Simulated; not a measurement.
# TiNaO2, HSE06: a self-consistent calculation at fixed positions

Program: an electronic-structure code (development build), plane waves with its own PAW datasets. The cell is a known structure type with other elements put in, at an estimated volume. It was generated, and needn't be a real material.

## Input

Lengths are in Å, energies in eV and positions fractional. Keys for the starting density, mixing and convergence are left out.

```yaml
crystal:
  lattice:
    - [1.511319, 2.61768, 0.0]
    - [-1.511319, 2.61768, 0.0]
    - [0.0, -1.745116, 5.505348]
  atoms:
    - { symbol: Ti, position: [0.5, 0.5, 0.5], spin: 1.0 }
    - { symbol: Na, position: [0.0, 0.0, 0.0] }
    - { symbol: O, position: [0.235, 0.235, 0.705] }
    - { symbol: O, position: [0.765, 0.765, 0.295] }
kpoints:
  mp_grid: { grid: [7, 7, 3], shift: [0, 0, 0] }
magnetization:
  spin_polarized: true
scf:
  occupations: { method: fermi_dirac, width: 0.0147 }
hamiltonian:
  pseudopotentials: { kind: paw }
  xc: hse06
basis:
  ecutwfc: 420
```

## Result

- Free energy: -5125.2680 eV per cell, -1281.3170 eV per atom (its zero depends on the PAW datasets)
- Energy extrapolated to zero smearing: -5125.2680 eV per cell
- Valence electrons: 33
- k-points at the start of the run: 44
- Spin: collinear
- Total spin moment of the cell: about 1.0 μB

Electrons near each atom are the smooth valence density's integral over a sphere (radii in Å: Ti 1.40, Na 1.40, O 0.95). The spheres may overlap, only waves up to 11 Å⁻¹ are summed, and the values aren't ionic charges. The spin moments are the program's own, from other spheres that don't overlap.

| Atom | Electrons | Spin moment, μB |
|---|---|---|
| Ti 1 | 11.40 | 0.71 |
| Na 2 | 8.48 | 0.00 |
| O 3 | 5.77 | 0.01 |
| O 4 | 5.77 | 0.01 |

Long-wave Fourier components of the smooth valence density, as its integral over the cell times exp(-iG·r), in electrons:

| h k l | d, Å | Re | Im |
|---|---|---|---|
| 0 0 1 | 5.505 | -5.09 | 0.00 |
| 0 0 2 | 2.753 | 5.79 | 0.00 |
| 0 1 0 | 2.585 | 0.58 | 0.00 |
| 1 0 0 | 2.585 | 0.58 | 0.00 |
| 1 1 -1 | 2.585 | 0.58 | 0.00 |
| 0 1 -1 | 2.495 | 4.59 | 0.00 |
| 1 0 -1 | 2.495 | 4.59 | 0.00 |
| 1 1 0 | 2.495 | 4.59 | 0.00 |
| 0 1 1 | 2.211 | 17.7 | 0.00 |
| 1 0 1 | 2.211 | 17.7 | 0.00 |
| 1 1 -2 | 2.211 | 17.7 | 0.00 |
| 0 1 -2 | 2.052 | 3.35 | 0.00 |
| 1 0 -2 | 2.052 | 3.35 | 0.00 |
| 1 1 1 | 2.052 | 3.35 | 0.00 |

This state isn't known to be the ground state. A hybrid can settle in a wrong state on a partly filled d or f shell, so these values are doubtful.
